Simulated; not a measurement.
# Br6Li7Sb, RPBE: a self-consistent calculation at fixed positions

Program: an electronic-structure code (development build), plane waves with its own PAW datasets. The cell is a known structure type with other elements put in, at an estimated volume. It was generated, and needn't be a real material.

## Input

Lengths are in Å, energies in eV and positions fractional. Keys for the starting density, mixing and convergence are left out.

```yaml
crystal:
  lattice:
    - [6.666515, 0.0, 0.0]
    - [-3.333257, 5.773377, 0.0]
    - [0.0, -3.848914, 6.215323]
  atoms:
    - { symbol: Br, position: [0.402, 0.194, 0.246] }
    - { symbol: Br, position: [0.052, 0.454, 0.246] }
    - { symbol: Br, position: [0.792, 0.844, 0.246] }
    - { symbol: Li, position: [0.44, 0.58, 0.33] }
    - { symbol: Li, position: [0.75, 0.19, 0.33] }
    - { symbol: Li, position: [0.14, 0.89, 0.33] }
    - { symbol: Br, position: [0.888, 0.516, 0.754] }
    - { symbol: Br, position: [0.238, 0.126, 0.754] }
    - { symbol: Br, position: [0.628, 0.866, 0.754] }
    - { symbol: Li, position: [0.53, 0.45, 0.67] }
    - { symbol: Li, position: [0.22, 0.75, 0.67] }
    - { symbol: Li, position: [0.92, 0.14, 0.67] }
    - { symbol: Li, position: [0.67, 0.34, 0.01] }
    - { symbol: Sb, position: [0.0, 0.0, 0.0] }
kpoints:
  mp_grid: { grid: [3, 4, 3], shift: [0.5, 0.0, 0.5] }
magnetization:
  spin_polarized: false
scf:
  occupations: { method: fermi_dirac }
  lower_state_search: "off"
hamiltonian:
  pseudopotentials: { kind: paw }
  xc: rpbe
basis:
  ecutwfc: 420
```

## Result

- Free energy: -24669.2539 eV per cell, -1762.0896 eV per atom (its zero depends on the PAW datasets)
- Energy extrapolated to zero smearing: -24669.1636 eV per cell
- Valence electrons: 78
- k-points at the start of the run: 19
- Spin: not polarised

Electrons near each atom are the smooth valence density's integral over a sphere (radii in Å: Br 1.40, Li 1.40, Sb 1.40). The spheres may overlap, only waves up to 11 Å⁻¹ are summed, and the values aren't ionic charges.

| Atom | Electrons |
|---|---|
| Br 1 | 6.37 |
| Br 2 | 6.37 |
| Br 3 | 6.37 |
| Li 4 | 3.29 |
| Li 5 | 3.29 |
| Li 6 | 3.29 |
| Br 7 | 6.36 |
| Br 8 | 6.35 |
| Br 9 | 6.36 |
| Li 10 | 3.29 |
| Li 11 | 3.29 |
| Li 12 | 3.29 |
| Li 13 | 2.72 |
| Sb 14 | 13.69 |

Long-wave Fourier components of the smooth valence density, as its integral over the cell times exp(-iG·r), in electrons:

| h k l | d, Å | Re | Im |
|---|---|---|---|
| 0 0 1 | 6.215 | 8.76 | -0.13 |
| 1 0 0 | 5.515 | 13.7 | 3.37 |
| 1 -1 0 | 5.515 | 13.7 | -3.37 |
| 0 1 -1 | 5.515 | 13.7 | -3.37 |
| 0 1 0 | 4.908 | 12.3 | -3.02 |
| 1 0 -1 | 4.908 | 12.3 | 3.01 |
| 1 -1 1 | 4.908 | 12.3 | -3.02 |
| 0 1 -2 | 3.627 | 9.03 | -2.01 |
| 1 0 1 | 3.627 | 9.03 | 2.01 |
| 1 -1 -1 | 3.627 | 9.03 | -2.00 |
| 2 -1 0 | 3.333 | -3.76 | 0.00 |
| 1 1 -1 | 3.333 | -3.76 | 0.00 |
| 1 -2 1 | 3.333 | -3.76 | 0.00 |
| 0 1 1 | 3.132 | 7.08 | -1.18 |

This state isn't known to be the ground state.
